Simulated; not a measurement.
# H6Cs2Be2Sr2Pd4, PBE: a self-consistent calculation at fixed positions

Program: an electronic-structure code (development build), plane waves with its own PAW datasets. The cell is a stack of two films. It was generated, and needn't be a real material.

## Input

Lengths are in Å, energies in eV and positions fractional. Keys for the starting density, mixing and convergence are left out.

```yaml
crystal:
  lattice:
    - [5.272468, -0.017413, 0.010538]
    - [0.018788, -5.8835, -0.163221]
    - [0.024626, 0.353535, 12.59771]
  atoms:
    - { symbol: H, position: [0.745094, 0.129393, 0.079891] }
    - { symbol: H, position: [0.912902, 0.624565, 0.520074] }
    - { symbol: Cs, position: [0.534658, 0.641175, 0.161157] }
    - { symbol: Cs, position: [0.11817, 0.091159, 0.433205] }
    - { symbol: H, position: [0.028049, 0.322135, 0.188344] }
    - { symbol: H, position: [0.588463, 0.82971, 0.393841] }
    - { symbol: H, position: [0.605358, 0.429036, 0.406331] }
    - { symbol: H, position: [0.042944, 0.932089, 0.194317] }
    - { symbol: Be, position: [0.952708, 0.118291, 0.152464] }
    - { symbol: Be, position: [0.704828, 0.618884, 0.433399] }
    - { symbol: Sr, position: [0.439332, 0.854444, 0.683307] }
    - { symbol: Sr, position: [0.429338, 0.34945, 0.837225] }
    - { symbol: Pd, position: [0.962578, 0.57555, 0.756214] }
    - { symbol: Pd, position: [0.940917, 0.106743, 0.755357] }
    - { symbol: Pd, position: [0.705502, 0.837722, 0.916491] }
    - { symbol: Pd, position: [0.207204, 0.845414, 0.908071] }
kpoints:
  mp_grid: { grid: [4, 3, 2], shift: [0.5, 0.0, 0.0] }
magnetization:
  spin_polarized: false
scf:
  occupations: { method: fermi_dirac }
  lower_state_search: "off"
hamiltonian:
  pseudopotentials: { kind: paw }
  xc: pbe
basis:
  ecutwfc: 420
```

## Result

- Free energy: -46602.5333 eV per cell, -2912.6583 eV per atom (its zero depends on the PAW datasets)
- Energy extrapolated to zero smearing: -46602.4428 eV per cell
- Valence electrons: 120
- k-points at the start of the run: 12
- Spin: not polarised

Electrons near each atom are the smooth valence density's integral over a sphere (radii in Å: H 0.66, Cs 1.40, Be 1.31, Sr 1.40, Pd 1.40). The spheres may overlap, only waves up to 11 Å⁻¹ are summed, and the values aren't ionic charges.

| Atom | Electrons |
|---|---|
| H 1 | 0.67 |
| H 2 | 0.63 |
| Cs 3 | 6.68 |
| Cs 4 | 6.68 |
| H 5 | 0.72 |
| H 6 | 0.67 |
| H 7 | 0.75 |
| H 8 | 0.73 |
| Be 9 | 2.38 |
| Be 10 | 2.19 |
| Sr 11 | 8.04 |
| Sr 12 | 8.05 |
| Pd 13 | 17.15 |
| Pd 14 | 17.17 |
| Pd 15 | 17.15 |
| Pd 16 | 17.22 |

Long-wave Fourier components of the smooth valence density, as its integral over the cell times exp(-iG·r), in electrons:

| h k l | d, Å | Re | Im |
|---|---|---|---|
| 0 0 1 | 12.583 | 27.5 | 54.0 |
| 0 0 2 | 6.292 | -24.3 | 30.6 |
| 0 1 0 | 5.877 | 17.3 | 25.4 |
| 0 1 -1 | 5.442 | 16.4 | 11.5 |
| 1 0 0 | 5.272 | 16.8 | 4.50 |
| 0 1 1 | 5.214 | -2.76 | 26.9 |
| 1 0 1 | 4.870 | -7.13 | 21.9 |
| 1 0 -1 | 4.855 | -2.02 | -16.5 |
| 0 1 -2 | 4.419 | 20.3 | -1.23 |
| 0 0 3 | 4.194 | -15.7 | -9.63 |
| 0 1 2 | 4.180 | -0.03 | 21.1 |
| 1 0 2 | 4.049 | -14.6 | -0.80 |
| 1 0 -2 | 4.033 | -21.3 | -8.47 |
| 1 1 0 | 3.937 | 2.92 | -11.8 |

This state isn't known to be the ground state.
